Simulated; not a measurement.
# TeSm2O2, PBE: a self-consistent calculation at fixed positions

Program: an electronic-structure code (development build), plane waves with its own PAW datasets. The cell is a known structure type with other elements put in, then strained and with its atoms displaced. It was generated, and needn't be a real material.

## Input

Lengths are in Å, energies in eV and positions fractional. Keys for the starting density, mixing and convergence are left out.

```yaml
crystal:
  lattice:
    - [-0.000353, 4.089363, 0.001359]
    - [4.095909, -0.000353, 7.5e-05]
    - [2.04766, 2.042351, -6.488534]
  atoms:
    - { symbol: Te, position: [0.934945, 0.988421, 0.020565] }
    - { symbol: Sm, position: [0.326584, 0.348115, 0.314545] }
    - { symbol: Sm, position: [0.655813, 0.658661, 0.69494] }
    - { symbol: O, position: [0.26005, 0.764858, 0.496432] }
    - { symbol: O, position: [0.785827, 0.226528, 0.492865] }
kpoints:
  mp_grid: { grid: [5, 5, 3], shift: [0.5, 0.0, 0.0] }
magnetization:
  spin_polarized: false
scf:
  occupations: { method: fermi_dirac }
  lower_state_search: "off"
hamiltonian:
  pseudopotentials: { kind: paw }
  xc: pbe
basis:
  ecutwfc: 420
```

## Result

- Free energy: -24603.3362 eV per cell, -4920.6672 eV per atom (its zero depends on the PAW datasets)
- Energy extrapolated to zero smearing: -24602.5604 eV per cell
- Valence electrons: 60
- k-points at the start of the run: 38
- Spin: not polarised

Electrons near each atom are the smooth valence density's integral over a sphere (radii in Å: Te 1.40, Sm 1.40, O 0.95). The spheres may overlap, only waves up to 11 Å⁻¹ are summed, and the values aren't ionic charges.

| Atom | Electrons |
|---|---|
| Te 1 | 14.14 |
| Sm 2 | 13.71 |
| Sm 3 | 13.62 |
| O 4 | 5.63 |
| O 5 | 5.64 |

Long-wave Fourier components of the smooth valence density, as its integral over the cell times exp(-iG·r), in electrons:

| h k l | d, Å | Re | Im |
|---|---|---|---|
| 0 0 1 | 6.489 | -7.46 | -1.93 |
| 0 1 0 | 3.906 | 0.74 | 1.13 |
| 0 1 1 | 3.906 | -1.91 | -0.11 |
| 1 0 0 | 3.901 | 0.49 | 3.87 |
| 1 0 1 | 3.900 | -2.74 | 2.97 |
| 0 0 2 | 3.245 | 5.63 | -1.12 |
| 0 1 -1 | 2.974 | 24.9 | 2.01 |
| 0 1 2 | 2.974 | 27.2 | -2.94 |
| 1 0 -1 | 2.973 | 24.1 | 6.36 |
| 1 0 2 | 2.971 | 26.2 | 1.30 |
| 1 -1 0 | 2.894 | 16.6 | 5.74 |
| 1 1 1 | 2.894 | 16.4 | 3.93 |
| 1 -1 -1 | 2.644 | 8.96 | 1.35 |
| 1 1 0 | 2.643 | 9.11 | 2.61 |

This state isn't known to be the ground state.
